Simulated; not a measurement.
# BaYCo2Ho5, PBE: a self-consistent calculation at fixed positions

Program: an electronic-structure code (development build), plane waves with its own PAW datasets. The cell is disordered. It was generated, and needn't be a real material.

## Input

Lengths are in Å, energies in eV and positions fractional. Keys for the starting density, mixing and convergence are left out.

```yaml
crystal:
  lattice:
    - [5.705734, 0.101122, -0.10916]
    - [-0.547528, 6.300444, -1.209236]
    - [-0.384987, 0.200696, 5.890673]
  atoms:
    - { symbol: Ba, position: [0.924791, 0.830893, 0.376254] }
    - { symbol: "Y", position: [0.925803, 0.347354, 0.469559] }
    - { symbol: Co, position: [0.400077, 0.777461, 0.097938] }
    - { symbol: Co, position: [0.097271, 0.767286, 0.813731] }
    - { symbol: Ho, position: [0.142157, 0.190271, 0.999704] }
    - { symbol: Ho, position: [0.769863, 0.495039, 0.93689] }
    - { symbol: Ho, position: [0.671675, 0.95546, 0.824508] }
    - { symbol: Ho, position: [0.385017, 0.138714, 0.459976] }
    - { symbol: Ho, position: [0.397631, 0.611075, 0.48363] }
kpoints:
  mp_grid: { grid: [3, 3, 3], shift: [0.5, 0.5, 0.5] }
magnetization:
  spin_polarized: false
scf:
  occupations: { method: fermi_dirac }
  lower_state_search: "off"
hamiltonian:
  pseudopotentials: { kind: paw }
  xc: pbe
basis:
  ecutwfc: 420
```

## Result

- Free energy: -76631.6324 eV per cell, -8514.6258 eV per atom (its zero depends on the PAW datasets)
- Energy extrapolated to zero smearing: -76630.0843 eV per cell
- Valence electrons: 160
- k-points at the start of the run: 14
- Spin: not polarised

Electrons near each atom are the smooth valence density's integral over a sphere (radii in Å: Ba 1.40, Y 1.40, Co 1.39, Ho 1.40). The spheres may overlap, only waves up to 11 Å⁻¹ are summed, and the values aren't ionic charges.

| Atom | Electrons |
|---|---|
| Ba 1 | 7.65 |
| Y 2 | 9.13 |
| Co 3 | 16.58 |
| Co 4 | 16.70 |
| Ho 5 | 19.11 |
| Ho 6 | 19.12 |
| Ho 7 | 19.21 |
| Ho 8 | 19.20 |
| Ho 9 | 19.20 |

Long-wave Fourier components of the smooth valence density, as its integral over the cell times exp(-iG·r), in electrons:

| h k l | d, Å | Re | Im |
|---|---|---|---|
| 0 1 0 | 6.348 | 6.81 | 15.5 |
| 0 0 1 | 5.815 | 12.5 | 15.6 |
| 1 0 0 | 5.670 | -8.81 | -13.9 |
| 0 1 -1 | 4.662 | 14.0 | 2.32 |
| 1 -1 0 | 4.402 | -5.37 | 2.07 |
| 1 0 -1 | 4.266 | 36.7 | 2.55 |
| 1 1 0 | 4.075 | -5.68 | -20.7 |
| 0 1 1 | 3.991 | -3.56 | 12.9 |
| 1 0 1 | 3.881 | 1.19 | 24.8 |
| 1 1 -1 | 3.635 | 13.1 | -23.9 |
| 1 -1 1 | 3.569 | 4.95 | -6.78 |
| 1 -1 -1 | 3.454 | -6.50 | 5.38 |
| 0 2 0 | 3.174 | -13.0 | -13.3 |
| 1 1 1 | 3.102 | -21.5 | -27.0 |

This state isn't known to be the ground state.
